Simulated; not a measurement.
# Be2Ge2La, PBE: a self-consistent calculation at fixed positions

Program: an electronic-structure code (development build), plane waves with its own PAW datasets. The cell is a known structure type with other elements put in, then strained and with its atoms displaced. It was generated, and needn't be a real material.

## Input

Lengths are in Å, energies in eV and positions fractional. Keys for the starting density, mixing and convergence are left out.

```yaml
crystal:
  lattice:
    - [0.045349, 4.163063, 0.041776]
    - [4.00602, 0.045349, -0.031057]
    - [2.061611, 2.055879, -4.726797]
  atoms:
    - { symbol: Be, position: [0.735209, 0.21089, 0.530583] }
    - { symbol: Be, position: [0.225171, 0.794653, 0.443642] }
    - { symbol: Ge, position: [0.309343, 0.40833, 0.26026] }
    - { symbol: Ge, position: [0.56124, 0.624763, 0.743879] }
    - { symbol: La, position: [0.905243, 0.02388, 0.97312] }
kpoints:
  mp_grid: { grid: [5, 5, 4], shift: [0.0, 0.5, 0.5] }
magnetization:
  spin_polarized: false
scf:
  occupations: { method: fermi_dirac }
  lower_state_search: "off"
hamiltonian:
  pseudopotentials: { kind: paw }
  xc: pbe
basis:
  ecutwfc: 420
```

## Result

- Free energy: -15026.4480 eV per cell, -3005.2896 eV per atom (its zero depends on the PAW datasets)
- Energy extrapolated to zero smearing: -15026.4201 eV per cell
- Valence electrons: 43
- k-points at the start of the run: 50
- Spin: not polarised

Electrons near each atom are the smooth valence density's integral over a sphere (radii in Å: Be 1.31, Ge 1.40, La 1.40). The spheres may overlap, only waves up to 11 Å⁻¹ are summed, and the values aren't ionic charges.

| Atom | Electrons |
|---|---|
| Be 1 | 2.12 |
| Be 2 | 2.12 |
| Ge 3 | 13.38 |
| Ge 4 | 13.33 |
| La 5 | 8.39 |

Long-wave Fourier components of the smooth valence density, as its integral over the cell times exp(-iG·r), in electrons:

| h k l | d, Å | Re | Im |
|---|---|---|---|
| 0 0 1 | 4.731 | 3.38 | 1.03 |
| 1 0 0 | 3.839 | -9.39 | -2.85 |
| 1 0 1 | 3.781 | -10.1 | -1.82 |
| 0 1 1 | 3.709 | -7.10 | 1.60 |
| 0 1 0 | 3.668 | -10.8 | 0.91 |
| 1 1 1 | 2.919 | 20.1 | 7.40 |
| 1 -1 0 | 2.854 | 18.0 | 11.5 |
| 1 0 -1 | 2.539 | 14.8 | 6.53 |
| 0 1 2 | 2.497 | 16.9 | -1.42 |
| 1 0 2 | 2.489 | 14.4 | 7.22 |
| 1 1 0 | 2.487 | 4.67 | 1.73 |
| 1 1 2 | 2.481 | -0.90 | 1.06 |
| 1 -1 -1 | 2.471 | 0.41 | 0.04 |
| 0 1 -1 | 2.459 | 13.5 | -1.85 |

This state isn't known to be the ground state.
